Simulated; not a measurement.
# Cu2Na2Te2, r2SCAN: a self-consistent calculation at fixed positions

Program: an electronic-structure code (development build), plane waves with its own PAW datasets. The cell is a slab in vacuum. It was generated, and needn't be a real material.

## Input

Lengths are in Å, energies in eV and positions fractional. Keys for the starting density, mixing and convergence are left out.

```yaml
crystal:
  lattice:
    - [7.113321, 0.0, 0.0]
    - [0.001533, 4.479201, 0.0]
    - [0.0, 0.0, 17.61336736]
  atoms:
    - { symbol: Cu, position: [0.503551, 0.753362, 0.43920689] }
    - { symbol: Cu, position: [0.481329, 0.246323, 0.56196326] }
    - { symbol: Na, position: [0.169569, 0.247718, 0.43615088] }
    - { symbol: Na, position: [0.818382, 0.772521, 0.55919279] }
    - { symbol: Te, position: [0.72039, 0.248268, 0.43546596] }
    - { symbol: Te, position: [0.273522, 0.702183, 0.56453404] }
kpoints:
  mp_grid: { grid: [3, 4, 1], shift: [0.5, 0.0, 0.0] }
magnetization:
  spin_polarized: false
scf:
  occupations: { method: fermi_dirac }
hamiltonian:
  pseudopotentials: { kind: paw }
  xc: r2scan
basis:
  ecutwfc: 500
```

## Result

- Free energy: -30230.6977 eV per cell, -5038.4496 eV per atom (its zero depends on the PAW datasets)
- Energy extrapolated to zero smearing: -30230.6956 eV per cell
- Valence electrons: 88
- k-points at the start of the run: 7
- Spin: not polarised

Electrons near each atom are the smooth valence density's integral over a sphere (radii in Å: Cu 1.40, Na 1.40, Te 1.40). The spheres may overlap, only waves up to 11 Å⁻¹ are summed, and the values aren't ionic charges.

| Atom | Electrons |
|---|---|
| Cu 1 | 18.27 |
| Cu 2 | 18.31 |
| Na 3 | 8.19 |
| Na 4 | 8.19 |
| Te 5 | 14.13 |
| Te 6 | 14.15 |

Long-wave Fourier components of the smooth valence density, as its integral over the cell times exp(-iG·r), in electrons:

| h k l | d, Å | Re | Im |
|---|---|---|---|
| 0 0 1 | 17.613 | -80.2 | -0.11 |
| 0 0 2 | 8.807 | 59.1 | 0.17 |
| 1 0 0 | 7.113 | -33.3 | -1.51 |
| 1 0 1 | 6.596 | 37.3 | 1.14 |
| 1 0 -1 | 6.596 | 23.8 | 1.47 |
| 0 0 3 | 5.871 | -30.3 | -0.14 |
| 1 0 2 | 5.534 | -34.2 | -0.50 |
| 1 0 -2 | 5.534 | -11.4 | -1.00 |
| 1 0 3 | 4.528 | 24.9 | -0.20 |
| 1 0 -3 | 4.528 | -0.73 | 0.20 |
| 0 1 0 | 4.479 | -1.64 | -0.64 |
| 0 0 4 | 4.403 | 0.33 | 0.02 |
| 0 1 1 | 4.341 | -1.06 | -0.69 |
| 0 1 -1 | 4.341 | 3.96 | 1.58 |

This state isn't known to be the ground state.
